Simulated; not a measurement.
# K2OsO2Cl4, PBE: a self-consistent calculation at fixed positions

Program: an electronic-structure code (development build), plane waves with its own PAW datasets. The cell is strained, with displaced atoms. It was generated, and needn't be a real material.

## Input

Lengths are in Å, energies in eV and positions fractional. Keys for the starting density, mixing and convergence are left out.

```yaml
crystal:
  lattice:
    - [-3.416792, 3.378867, 4.233049]
    - [3.391305, -3.491631, 4.302765]
    - [3.447698, 3.522536, -4.323123]
  atoms:
    - { symbol: K, position: [0.758569, 0.273595, 0.511624] }
    - { symbol: K, position: [0.260876, 0.778052, 0.51469] }
    - { symbol: Os, position: [0.99459, 0.013714, 0.015272] }
    - { symbol: O, position: [0.195546, 0.188473, 0.975259] }
    - { symbol: O, position: [0.793788, 0.82511, 0.040024] }
    - { symbol: Cl, position: [0.254754, 0.216523, 0.470318] }
    - { symbol: Cl, position: [0.228613, 0.761666, 0.983077] }
    - { symbol: Cl, position: [0.77397, 0.762644, 0.547394] }
    - { symbol: Cl, position: [0.758687, 0.231918, 0.999656] }
kpoints:
  mp_grid: { grid: [4, 4, 4], shift: [0.0, 0.0, 0.5] }
magnetization:
  spin_polarized: false
scf:
  occupations: { method: fermi_dirac }
  lower_state_search: "off"
hamiltonian:
  pseudopotentials: { kind: paw }
  xc: pbe
basis:
  ecutwfc: 420
```

## Result

- Free energy: -19918.5648 eV per cell, -2213.1739 eV per atom (its zero depends on the PAW datasets)
- Energy extrapolated to zero smearing: -19918.5622 eV per cell
- Valence electrons: 74
- k-points at the start of the run: 32
- Spin: not polarised

Electrons near each atom are the smooth valence density's integral over a sphere (radii in Å: K 1.40, Os 1.40, O 0.95, Cl 1.28). The spheres may overlap, only waves up to 11 Å⁻¹ are summed, and the values aren't ionic charges.

| Atom | Electrons |
|---|---|
| K 1 | 7.83 |
| K 2 | 7.83 |
| Os 3 | 15.97 |
| O 4 | 5.61 |
| O 5 | 5.63 |
| Cl 6 | 6.38 |
| Cl 7 | 6.30 |
| Cl 8 | 6.34 |
| Cl 9 | 6.40 |

Long-wave Fourier components of the smooth valence density, as its integral over the cell times exp(-iG·r), in electrons:

| h k l | d, Å | Re | Im |
|---|---|---|---|
| 0 1 -1 | 5.435 | 18.1 | 0.24 |
| 1 0 -1 | 5.352 | 16.4 | 1.62 |
| 0 1 0 | 5.322 | 20.2 | -1.15 |
| 1 0 0 | 5.298 | 17.8 | 0.50 |
| 0 0 1 | 4.879 | 9.48 | 0.62 |
| 1 -1 0 | 4.836 | 9.29 | -0.96 |
| 1 1 -1 | 4.267 | 9.96 | 2.35 |
| 1 -1 1 | 3.450 | 14.6 | 1.87 |
| 1 -1 -1 | 3.419 | 13.7 | 6.40 |
| 1 1 -2 | 3.248 | 11.8 | -1.07 |
| 0 2 -1 | 3.222 | 12.6 | -1.53 |
| 2 0 -1 | 3.177 | 11.4 | -0.95 |
| 1 1 0 | 3.176 | 13.0 | -2.16 |
| 0 1 -2 | 2.931 | 7.77 | 0.36 |

This state isn't known to be the ground state.
